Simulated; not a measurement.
# Bi2Ba2S8B2, a composed functional: a self-consistent calculation at fixed positions

Program: an electronic-structure code (development build), plane waves with its own PAW datasets. The cell is disordered. It was generated, and needn't be a real material.

## Input

Lengths are in Å, energies in eV and positions fractional. Keys for the starting density, mixing and convergence are left out.

```yaml
crystal:
  lattice:
    - [7.714018, 0.469716, 1.632248]
    - [-0.997422, 6.69663, -0.887595]
    - [-0.423246, -0.16954, 7.259027]
  atoms:
    - { symbol: Bi, position: [0.751264, 0.955496, 0.827776] }
    - { symbol: Bi, position: [0.634111, 0.340512, 0.622797] }
    - { symbol: Ba, position: [0.937675, 0.89374, 0.330203] }
    - { symbol: Ba, position: [0.185768, 0.745904, 0.805005] }
    - { symbol: S, position: [0.485793, 0.418899, 0.277051] }
    - { symbol: S, position: [0.804817, 0.330681, 0.269718] }
    - { symbol: S, position: [0.32911, 0.725888, 0.224196] }
    - { symbol: S, position: [0.300589, 0.151291, 0.473421] }
    - { symbol: S, position: [0.532112, 0.769881, 0.48744] }
    - { symbol: S, position: [0.084735, 0.413728, 0.437198] }
    - { symbol: S, position: [0.097466, 0.355096, 0.067715] }
    - { symbol: S, position: [0.809736, 0.394023, 0.93904] }
    - { symbol: B, position: [0.630917, 0.678558, 0.076764] }
    - { symbol: B, position: [0.378742, 0.365992, 0.902332] }
kpoints:
  mp_grid: { grid: [3, 3, 3], shift: [0.0, 0.5, 0.5] }
magnetization:
  spin_polarized: false
scf:
  occupations: { method: gaussian, width: 0.148 }
  lower_state_search: "off"
hamiltonian:
  pseudopotentials: { kind: paw }
  xc: { exchange: slater, correlation: none }
basis:
  ecutwfc: 420
```

## Result

- Free energy: -41922.8104 eV per cell, -2994.4865 eV per atom (its zero depends on the PAW datasets)
- Energy extrapolated to zero smearing: -41922.7541 eV per cell
- Valence electrons: 104
- k-points at the start of the run: 14
- Spin: not polarised

Electrons near each atom are the smooth valence density's integral over a sphere (radii in Å: Bi 1.40, Ba 1.40, S 1.32, B 1.15). The spheres may overlap, only waves up to 11 Å⁻¹ are summed, and the values aren't ionic charges.

| Atom | Electrons |
|---|---|
| Bi 1 | 12.69 |
| Bi 2 | 12.66 |
| Ba 3 | 7.27 |
| Ba 4 | 7.26 |
| S 5 | 4.94 |
| S 6 | 5.12 |
| S 7 | 5.00 |
| S 8 | 4.92 |
| S 9 | 4.97 |
| S 10 | 4.97 |
| S 11 | 5.01 |
| S 12 | 5.07 |
| B 13 | 2.04 |
| B 14 | 2.02 |

Long-wave Fourier components of the smooth valence density, as the integral over the cell of the density times exp(-iG·r), in electrons:

| h k l | d, Å | Re | Im |
|---|---|---|---|
| 1 0 0 | 7.779 | -3.80 | 14.1 |
| 0 0 1 | 7.132 | -6.28 | 2.72 |
| 0 1 0 | 6.729 | -6.90 | -5.25 |
| 1 0 1 | 5.648 | -3.04 | -3.19 |
| 1 -1 0 | 5.337 | -2.61 | 3.69 |
| 0 1 -1 | 5.246 | 0.53 | -1.71 |
| 1 0 -1 | 4.937 | 19.1 | 7.08 |
| 1 1 0 | 4.872 | 13.4 | 7.58 |
| 1 -1 1 | 4.740 | 0.01 | 4.97 |
| 0 1 1 | 4.605 | 0.96 | 13.4 |
| 1 1 -1 | 4.042 | 8.14 | 0.13 |
| 1 1 1 | 4.005 | -14.2 | 4.31 |
| 1 -1 -1 | 3.922 | -4.59 | 15.5 |
| 2 0 0 | 3.889 | -11.5 | -7.17 |

This state isn't known to be the ground state.
